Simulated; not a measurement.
# N4Li4H8, r2SCAN: a self-consistent calculation at fixed positions

Program: an electronic-structure code (development build), plane waves with its own PAW datasets. The cell is a slab in vacuum. It was generated, and needn't be a real material.

## Input

Lengths are in Å, energies in eV and positions fractional. Keys for the starting density, mixing and convergence are left out.

```yaml
crystal:
  lattice:
    - [4.959257, 0.0, 0.0]
    - [0.047474, -4.97796, 0.0]
    - [0.0, 0.0, 17.323286]
  atoms:
    - { symbol: "N", position: [0.632594, 0.926294, 0.156298] }
    - { symbol: "N", position: [0.603506, 0.387474, 0.028462] }
    - { symbol: "N", position: [0.100289, 0.399448, 0.16451] }
    - { symbol: "N", position: [0.08174, 0.939866, 0.02724] }
    - { symbol: Li, position: [0.838039, 0.666057, 0.090121] }
    - { symbol: Li, position: [0.353436, 0.164114, 0.097746] }
    - { symbol: H, position: [0.472472, 0.795208, 0.160533] }
    - { symbol: H, position: [0.463276, 0.554674, 0.024007] }
    - { symbol: H, position: [0.24324, 0.549057, 0.161894] }
    - { symbol: H, position: [0.214002, 0.76851, 0.024407] }
    - { symbol: H, position: [0.642735, 0.999312, 0.217581] }
    - { symbol: H, position: [0.184503, 0.890403, 0.268506] }
    - { symbol: H, position: [0.10087, 0.343956, 0.212048] }
    - { symbol: H, position: [0.553911, 0.454115, 0.262244] }
    - { symbol: Li, position: [0.858882, 0.159009, 0.095863] }
    - { symbol: Li, position: [0.864568, 0.658113, 0.233387] }
kpoints:
  mp_grid: { grid: [4, 4, 1], shift: [0.5, 0.0, 0.0] }
magnetization:
  spin_polarized: false
scf:
  occupations: { method: gaussian, width: 0.1955 }
  lower_state_search: "off"
hamiltonian:
  pseudopotentials: { kind: paw }
  xc: r2scan
basis:
  ecutwfc: 500
```

## Result

- Free energy: -2481.8943 eV per cell, -155.1184 eV per atom (its zero depends on the PAW datasets)
- Energy extrapolated to zero smearing: -2481.7590 eV per cell
- Valence electrons: 40
- k-points at the start of the run: 8
- Spin: not polarised

Electrons near each atom are the smooth valence density's integral over a sphere (radii in Å: N 1.02, Li 1.40, H 0.66). The spheres may overlap, only waves up to 11 Å⁻¹ are summed, and the values aren't ionic charges.

| Atom | Electrons |
|---|---|
| N 1 | 5.17 |
| N 2 | 4.67 |
| N 3 | 5.41 |
| N 4 | 4.69 |
| Li 5 | 3.20 |
| Li 6 | 3.28 |
| H 7 | 0.95 |
| H 8 | 0.87 |
| H 9 | 0.95 |
| H 10 | 0.89 |
| H 11 | 0.80 |
| H 12 | 0.49 |
| H 13 | 1.31 |
| H 14 | 0.51 |
| Li 15 | 3.66 |
| Li 16 | 2.86 |

Long-wave Fourier components of the smooth valence density, as its integral over the cell times exp(-iG·r), in electrons:

| h k l | d, Å | Re | Im |
|---|---|---|---|
| 0 0 1 | 17.323 | 25.9 | -23.7 |
| 0 0 2 | 8.662 | 2.71 | -22.7 |
| 0 0 3 | 5.774 | -4.34 | -8.42 |
| 0 1 0 | 4.978 | 0.26 | -0.41 |
| 1 0 0 | 4.959 | 2.14 | 2.69 |
| 0 1 1 | 4.784 | 1.75 | -1.10 |
| 0 1 -1 | 4.784 | 0.72 | -2.16 |
| 1 0 1 | 4.768 | 2.99 | -0.09 |
| 1 0 -1 | 4.768 | -1.00 | 3.37 |
| 0 0 4 | 4.331 | 0.83 | -1.50 |
| 0 1 2 | 4.316 | 0.36 | -3.38 |
| 0 1 -2 | 4.316 | 3.66 | -1.17 |
| 1 0 2 | 4.304 | 1.28 | -1.66 |
| 1 0 -2 | 4.304 | -3.03 | 0.98 |

This state isn't known to be the ground state.
